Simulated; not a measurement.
# ONAlH3, r2SCAN: a self-consistent calculation at fixed positions

Program: an electronic-structure code (development build), plane waves with its own PAW datasets. The system is an isolated atom, molecule or cluster in a periodic box.

## Input

Lengths are in Å, energies in eV and positions fractional. Keys for the starting density, mixing and convergence are left out.

```yaml
crystal:
  lattice:
    - [9.209946, 0.0, 0.0]
    - [0.0, 11.002136, 0.0]
    - [0.0, 0.0, 9.566598]
  atoms:
    - { symbol: O, position: [0.602149855, 0.373686389, 0.434090201], spin: 0.0 }
    - { symbol: "N", position: [0.551319479, 0.418331289, 0.555602545], spin: 1.0 }
    - { symbol: Al, position: [0.468570634, 0.574390957, 0.514768752], spin: 0.0 }
    - { symbol: H, position: [0.526817129, 0.323206419, 0.395837775], spin: 0.0 }
    - { symbol: H, position: [0.397850145, 0.596408544, 0.376872948], spin: 0.0 }
    - { symbol: H, position: [0.478582079, 0.676793581, 0.623127052], spin: 0.0 }
kpoints:
  mp_grid: { grid: [1, 1, 1], shift: [0.0, 0.0, 0.0] }
magnetization:
  spin_polarized: true
scf:
  occupations: { method: fermi_dirac }
hamiltonian:
  pseudopotentials: { kind: paw }
  xc: r2scan
basis:
  ecutwfc: 500
```

## Result

- Free energy: -1536.5488 eV per cell, -256.0915 eV per atom (its zero depends on the PAW datasets)
- Energy extrapolated to zero smearing: -1536.5475 eV per cell
- Valence electrons: 17
- k-points at the start of the run: 1
- Spin: collinear
- Total spin moment of the cell: about 1.0 μB

Electrons near each atom are the smooth valence density's integral over a sphere (radii in Å: O 0.95, N 1.02, Al 1.40, H 0.66). The spheres may overlap, only waves up to 11 Å⁻¹ are summed, and the values aren't ionic charges. The spin moments are the program's own, from other spheres that don't overlap.

| Atom | Electrons | Spin moment, μB |
|---|---|---|
| O 1 | 6.01 | 0.10 |
| N 2 | 5.10 | 0.33 |
| Al 3 | 2.51 | 0.01 |
| H 4 | 1.07 | 0.00 |
| H 5 | 0.73 | 0.01 |
| H 6 | 0.71 | 0.00 |

Long-wave Fourier components of the smooth valence density, as its integral over the cell times exp(-iG·r), in electrons:

| h k l | d, Å | Re | Im |
|---|---|---|---|
| 0 1 0 | 11.002 | -12.4 | -4.79 |
| 0 0 1 | 9.567 | -14.4 | -0.86 |
| 1 0 0 | 9.210 | -14.2 | 4.05 |
| 0 1 1 | 7.219 | 9.01 | 5.05 |
| 0 1 -1 | 7.219 | 12.1 | 4.04 |
| 1 1 0 | 7.062 | 14.4 | 0.94 |
| 1 -1 0 | 7.062 | 6.36 | -6.78 |
| 1 0 1 | 6.635 | 12.7 | -3.40 |
| 1 0 -1 | 6.635 | 11.5 | -4.07 |
| 1 1 1 | 5.682 | -11.2 | -2.11 |
| 1 1 -1 | 5.682 | -13.3 | 0.14 |
| 1 -1 1 | 5.682 | -6.93 | 7.23 |
| 1 -1 -1 | 5.682 | -3.96 | 5.55 |
| 0 2 0 | 5.501 | 2.54 | 7.01 |

This state isn't known to be the ground state.
